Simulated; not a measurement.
# LaBAl2N2, PBE: a self-consistent calculation at fixed positions

Program: an electronic-structure code (development build), plane waves with its own PAW datasets. The cell is a known structure type with other elements put in, then strained and with its atoms displaced. It was generated, and needn't be a real material.

## Input

Lengths are in Å, energies in eV and positions fractional. Keys for the starting density, mixing and convergence are left out.

```yaml
crystal:
  lattice:
    - [4.212496, 0.01776, 0.025391]
    - [0.01776, 4.00589, -1.1e-05]
    - [0.03414, -1.5e-05, 5.258276]
  atoms:
    - { symbol: La, position: [0.013976, 0.009216, 0.507176] }
    - { symbol: B, position: [0.997888, 0.001628, 0.004442] }
    - { symbol: Al, position: [0.500929, 0.494241, 0.258019] }
    - { symbol: Al, position: [0.496626, 0.482552, 0.749502] }
    - { symbol: "N", position: [0.994173, 0.512599, 0.005851] }
    - { symbol: "N", position: [0.502271, 0.000459, 0.008098] }
kpoints:
  mp_grid: { grid: [4, 5, 4], shift: [0.5, 0.0, 0.5] }
magnetization:
  spin_polarized: false
scf:
  occupations: { method: gaussian, width: 0.2663 }
  lower_state_search: "off"
hamiltonian:
  pseudopotentials: { kind: paw }
  xc: pbe
basis:
  ecutwfc: 420
```

## Result

- Free energy: -8244.6911 eV per cell, -1374.1152 eV per atom (its zero depends on the PAW datasets)
- Energy extrapolated to zero smearing: -8244.6223 eV per cell
- Valence electrons: 30
- k-points at the start of the run: 40
- Spin: not polarised

Electrons near each atom are the smooth valence density's integral over a sphere (radii in Å: La 1.40, B 1.15, Al 1.40, N 1.02). The spheres may overlap, only waves up to 11 Å⁻¹ are summed, and the values aren't ionic charges.

| Atom | Electrons |
|---|---|
| La 1 | 8.39 |
| B 2 | 2.42 |
| Al 3 | 2.04 |
| Al 4 | 2.04 |
| N 5 | 4.55 |
| N 6 | 4.55 |

Long-wave Fourier components of the smooth valence density, as its integral over the cell times exp(-iG·r), in electrons:

| h k l | d, Å | Re | Im |
|---|---|---|---|
| 0 0 1 | 5.258 | 3.32 | -0.10 |
| 1 0 0 | 4.212 | 5.69 | -0.36 |
| 0 1 0 | 4.006 | 5.55 | -0.25 |
| 1 0 1 | 3.308 | -3.02 | 0.85 |
| 1 0 -1 | 3.268 | -3.04 | 0.40 |
| 0 1 -1 | 3.187 | -2.94 | 0.41 |
| 0 1 1 | 3.186 | -2.79 | 0.64 |
| 1 1 0 | 2.915 | -0.72 | -0.27 |
| 1 -1 0 | 2.890 | -0.72 | -0.48 |
| 0 0 2 | 2.629 | 9.63 | -0.84 |
| 1 1 1 | 2.559 | -7.78 | 0.93 |
| 1 -1 1 | 2.542 | -7.71 | 0.17 |
| 1 1 -1 | 2.540 | -7.72 | 0.21 |
| 1 -1 -1 | 2.524 | -7.65 | -0.54 |

This state isn't known to be the ground state.
